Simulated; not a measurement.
# Ge2Ca4, PBE: a self-consistent calculation at fixed positions

Program: an electronic-structure code (development build), plane waves with its own PAW datasets. The cell is strained, with displaced atoms. It was generated, and needn't be a real material.

## Input

Lengths are in Å, energies in eV and positions fractional. Keys for the starting density, mixing and convergence are left out.

```yaml
crystal:
  lattice:
    - [2.701637, 4.723525, -0.029653]
    - [-2.772678, 4.76454, -0.024063]
    - [-0.007279, -0.040384, 7.075548]
  atoms:
    - { symbol: Ge, position: [0.340864, 0.35151, 0.275519] }
    - { symbol: Ge, position: [0.6704, 0.685366, 0.774664] }
    - { symbol: Ca, position: [0.003504, 0.995796, 0.038074] }
    - { symbol: Ca, position: [0.004694, 0.999806, 0.537294] }
    - { symbol: Ca, position: [0.326995, 0.331914, 0.798187] }
    - { symbol: Ca, position: [0.662586, 0.674969, 0.300254] }
kpoints:
  mp_grid: { grid: [4, 4, 3], shift: [0.5, 0.5, 0.5] }
magnetization:
  spin_polarized: false
scf:
  occupations: { method: fermi_dirac }
  lower_state_search: "off"
hamiltonian:
  pseudopotentials: { kind: paw }
  xc: pbe
basis:
  ecutwfc: 420
```

## Result

- Free energy: -15860.3497 eV per cell, -2643.3916 eV per atom (its zero depends on the PAW datasets)
- Energy extrapolated to zero smearing: -15860.3303 eV per cell
- Valence electrons: 68
- k-points at the start of the run: 24
- Spin: not polarised

Electrons near each atom are the smooth valence density's integral over a sphere (radii in Å: Ge 1.40, Ca 1.40). The spheres may overlap, only waves up to 11 Å⁻¹ are summed, and the values aren't ionic charges.

| Atom | Electrons |
|---|---|
| Ge 1 | 12.73 |
| Ge 2 | 12.74 |
| Ca 3 | 8.37 |
| Ca 4 | 8.37 |
| Ca 5 | 8.40 |
| Ca 6 | 8.40 |

Long-wave Fourier components of the smooth valence density, as its integral over the cell times exp(-iG·r), in electrons:

| h k l | d, Å | Re | Im |
|---|---|---|---|
| 0 0 1 | 7.075 | -0.19 | 0.00 |
| 0 1 0 | 4.772 | -4.01 | 1.75 |
| 1 1 0 | 4.743 | -4.67 | 1.50 |
| 1 0 0 | 4.711 | -4.67 | -0.19 |
| 0 1 -1 | 3.963 | 7.94 | -2.38 |
| 1 1 -1 | 3.961 | -8.59 | 3.78 |
| 0 1 1 | 3.949 | -7.27 | 1.48 |
| 1 0 -1 | 3.935 | 8.02 | -1.51 |
| 1 1 1 | 3.919 | 7.69 | -2.41 |
| 1 0 1 | 3.908 | -7.44 | 0.48 |
| 0 0 2 | 3.538 | -19.2 | 8.15 |
| 1 1 -2 | 2.851 | 23.1 | 9.55 |
| 0 1 -2 | 2.847 | 22.7 | 9.72 |
| 1 0 -2 | 2.839 | 22.9 | 10.5 |

This state isn't known to be the ground state.
